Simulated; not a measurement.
# Ge2Tb2Sm2, PBE: a self-consistent calculation at fixed positions

Program: an electronic-structure code (development build), plane waves with its own PAW datasets. The cell is a known structure type with other elements put in, then strained and with its atoms displaced. It was generated, and needn't be a real material.

## Input

Lengths are in Å, energies in eV and positions fractional. Keys for the starting density, mixing and convergence are left out.

```yaml
crystal:
  lattice:
    - [4.46511, 0.02582, 0.01164]
    - [0.02582, 4.415455, -0.002024]
    - [0.022005, -0.003826, 8.350671]
  atoms:
    - { symbol: Ge, position: [0.25315, 0.253661, 0.245776] }
    - { symbol: Ge, position: [0.732076, 0.754521, 0.754] }
    - { symbol: Tb, position: [0.245763, 0.251514, 0.649313], spin: 6.0 }
    - { symbol: Tb, position: [0.748737, 0.756266, 0.349924], spin: 6.0 }
    - { symbol: Sm, position: [0.751831, 0.253499, 0.005849], spin: 5.0 }
    - { symbol: Sm, position: [0.2477, 0.761071, 0.006305], spin: 5.0 }
kpoints:
  mp_grid: { grid: [4, 4, 2], shift: [0.5, 0.0, 0.5] }
magnetization:
  spin_polarized: true
scf:
  occupations: { method: fermi_dirac }
hamiltonian:
  pseudopotentials: { kind: paw }
  xc: pbe
basis:
  ecutwfc: 420
```

## Result

- Free energy: -44969.8211 eV per cell, -7494.9702 eV per atom (its zero depends on the PAW datasets)
- Energy extrapolated to zero smearing: -44969.4014 eV per cell
- Valence electrons: 98
- k-points at the start of the run: 16
- Spin: collinear
- Total spin moment of the cell: about 24.9 μB

Electrons near each atom are the smooth valence density's integral over a sphere (radii in Å: Ge 1.40, Tb 1.40, Sm 1.40). The spheres may overlap, only waves up to 11 Å⁻¹ are summed, and the values aren't ionic charges. The spin moments are the program's own, from other spheres that don't overlap.

| Atom | Electrons | Spin moment, μB |
|---|---|---|
| Ge 1 | 13.00 | -0.10 |
| Ge 2 | 12.95 | -0.10 |
| Tb 3 | 16.65 | 5.92 |
| Tb 4 | 16.66 | 5.95 |
| Sm 5 | 13.96 | 5.77 |
| Sm 6 | 13.97 | 5.75 |

Long-wave Fourier components of the smooth valence density, as its integral over the cell times exp(-iG·r), in electrons:

| h k l | d, Å | Re | Im |
|---|---|---|---|
| 0 0 1 | 8.351 | 9.14 | -1.16 |
| 1 0 0 | 4.465 | -0.98 | -0.06 |
| 0 1 0 | 4.415 | 1.06 | -0.03 |
| 0 0 2 | 4.175 | -9.05 | -1.81 |
| 1 0 1 | 3.946 | 0.00 | -0.64 |
| 1 0 -1 | 3.929 | 0.21 | 0.70 |
| 0 1 -1 | 3.905 | 0.43 | 0.00 |
| 0 1 1 | 3.902 | 0.14 | 0.02 |
| 1 1 0 | 3.158 | -25.5 | -1.05 |
| 1 -1 0 | 3.121 | 25.3 | 1.56 |
| 1 0 2 | 3.058 | -21.9 | -0.49 |
| 1 0 -2 | 3.042 | 24.7 | 0.42 |
| 0 1 -2 | 3.035 | 23.4 | -0.65 |
| 0 1 2 | 3.032 | -22.8 | 0.41 |

This state isn't known to be the ground state. An open f shell has many self-consistent states, and a run often ends in a higher one.
